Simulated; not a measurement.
# AuLi2Sb, r2SCAN +U: a self-consistent calculation at fixed positions

Program: an electronic-structure code (development build), plane waves with its own PAW datasets. The cell is strained, with displaced atoms. It was generated, and needn't be a real material.

## Input

Lengths are in Å, energies in eV and positions fractional. Keys for the starting density, mixing and convergence are left out.

```yaml
crystal:
  lattice:
    - [0.003838, 3.182724, 3.183555]
    - [3.184991, 0.008288, 3.179105]
    - [3.193675, 3.186958, -0.000395]
  atoms:
    - { symbol: Au, position: [0.767255, 0.712469, 0.790095] }
    - { symbol: Li, position: [0.53679, 0.510394, 0.458632] }
    - { symbol: Sb, position: [0.006247, 0.006684, 0.960257] }
    - { symbol: Li, position: [0.238774, 0.286259, 0.268539] }
kpoints:
  mp_grid: { grid: [5, 5, 5], shift: [0.5, 0.5, 0.5] }
magnetization:
  spin_polarized: false
scf:
  occupations: { method: fermi_dirac }
  lower_state_search: "off"
hamiltonian:
  pseudopotentials: { kind: paw }
  xc: r2scan
  hubbard:
    projectors: all-electron-ortho-atomic
    sites: [{ species: Au, l: d, u_eff: 5.78 }]
basis:
  ecutwfc: 500
```

## Result

- Free energy: -20074.2296 eV per cell, -5018.5574 eV per atom (its zero depends on the PAW datasets)
- Energy extrapolated to zero smearing: -20074.2291 eV per cell
- Valence electrons: 40
- k-points at the start of the run: 63
- Spin: not polarised

Electrons near each atom are the smooth valence density's integral over a sphere (radii in Å: Au 1.40, Li 1.40, Sb 1.40). The spheres may overlap, only waves up to 11 Å⁻¹ are summed, and the values aren't ionic charges.

| Atom | Electrons |
|---|---|
| Au 1 | 18.12 |
| Li 2 | 2.83 |
| Sb 3 | 13.37 |
| Li 4 | 2.87 |

Eigenvalues of the Hubbard occupation matrices (for one spin):

- Au 1 5d: 0.97 0.98 0.98 0.99 0.99

Long-wave Fourier components of the smooth valence density, as the integral over the cell of the density times exp(-iG·r), in electrons:

| h k l | d, Å | Re | Im |
|---|---|---|---|
| 0 0 1 | 3.681 | 11.2 | 13.3 |
| 1 1 1 | 3.680 | 7.04 | -9.83 |
| 1 0 0 | 3.674 | 9.98 | 11.7 |
| 0 1 0 | 3.667 | 4.62 | 11.0 |
| 0 1 1 | 3.187 | -3.16 | 3.18 |
| 1 1 0 | 3.182 | -3.03 | -2.60 |
| 1 0 1 | 3.181 | -2.44 | 6.49 |
| 1 1 2 | 2.256 | 17.0 | -0.71 |
| 1 0 -1 | 2.253 | 17.7 | -1.11 |
| 2 1 1 | 2.251 | 17.9 | -1.86 |
| 1 2 1 | 2.250 | 18.0 | 0.86 |
| 0 1 -1 | 2.248 | 16.8 | 1.41 |
| 1 -1 0 | 2.247 | 17.6 | -2.66 |
| 0 1 2 | 1.924 | 2.56 | -3.22 |

This state isn't known to be the ground state.
